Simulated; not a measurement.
# Nb2Si4, a composed functional: a self-consistent calculation at fixed positions

Program: an electronic-structure code (development build), plane waves with its own PAW datasets. The cell is a known structure type with other elements put in, at an estimated volume. It was generated, and needn't be a real material.

## Input

Lengths are in Å, energies in eV and positions fractional. Keys for the starting density, mixing and convergence are left out.

```yaml
crystal:
  lattice:
    - [-4.15433, 2.411903, 0.0]
    - [0.0, 2.411903, 4.297079]
    - [4.15433, 2.411903, 0.0]
  atoms:
    - { symbol: Nb, position: [0.0, 0.0, 0.0], spin: 1.0 }
    - { symbol: Nb, position: [0.75, 0.5, 0.25], spin: 1.0 }
    - { symbol: Si, position: [0.66328, 0.0, 0.33672] }
    - { symbol: Si, position: [0.33672, 0.0, 0.66328] }
    - { symbol: Si, position: [0.08672, 0.5, 0.91328] }
    - { symbol: Si, position: [0.41328, 0.5, 0.58672] }
kpoints:
  mp_grid: { grid: [3, 3, 3], shift: [0, 0, 0] }
magnetization:
  spin_polarized: true
scf:
  occupations: { method: cold, width: 0.0625 }
hamiltonian:
  pseudopotentials: { kind: paw }
  xc: { exchange: pbe, correlation: pbe, exx: { coeff: 0.242 } }
basis:
  ecutwfc: 420
```

## Result

The hybrid ran on the mesh above. Its free energy and density were then corrected to a 5×4×5 mesh, by adding the change that a PBE run showed between the two meshes.

- Free energy: -11656.9225 eV per cell, -1942.8204 eV per atom (its zero depends on the PAW datasets)
- Valence electrons: 42
- k-points at the start of the run: 8
- Spin: collinear
- Total spin moment of the cell: about 0.1 μB

Electrons near each atom are the smooth valence density's integral over a sphere (radii in Å: Nb 1.40, Si 1.40). The spheres may overlap, only waves up to 11 Å⁻¹ are summed, and the values aren't ionic charges. The spin moments are the program's own, from other spheres that don't overlap.

| Atom | Electrons | Spin moment, μB |
|---|---|---|
| Nb 1 | 11.65 | 0.03 |
| Nb 2 | 11.65 | 0.03 |
| Si 3 | 3.69 | 0.01 |
| Si 4 | 3.69 | 0.01 |
| Si 5 | 3.69 | 0.01 |
| Si 6 | 3.69 | 0.01 |

Long-wave Fourier components of the smooth valence density, as its integral over the cell times exp(-iG·r), in electrons:

| h k l | d, Å | Re | Im |
|---|---|---|---|
| 0 0 1 | 3.753 | 6.61 | -6.61 |
| 0 1 1 | 3.753 | 6.61 | 6.61 |
| 1 0 0 | 3.753 | 6.61 | 6.61 |
| 1 1 0 | 3.753 | 6.61 | -6.61 |
| 1 1 -1 | 2.987 | 11.6 | 0.00 |
| 1 -1 -1 | 2.987 | 11.6 | 0.00 |
| 0 1 -1 | 2.361 | 4.49 | -4.49 |
| 0 2 1 | 2.361 | 4.49 | -4.49 |
| 1 2 0 | 2.361 | 4.49 | 4.49 |
| 1 -1 0 | 2.361 | 4.49 | -4.49 |
| 1 0 -2 | 2.313 | 5.42 | -5.42 |
| 1 -1 -2 | 2.313 | 5.42 | 5.42 |
| 2 0 -1 | 2.313 | 5.42 | -5.42 |
| 2 1 -1 | 2.313 | 5.42 | 5.42 |

This state isn't known to be the ground state.
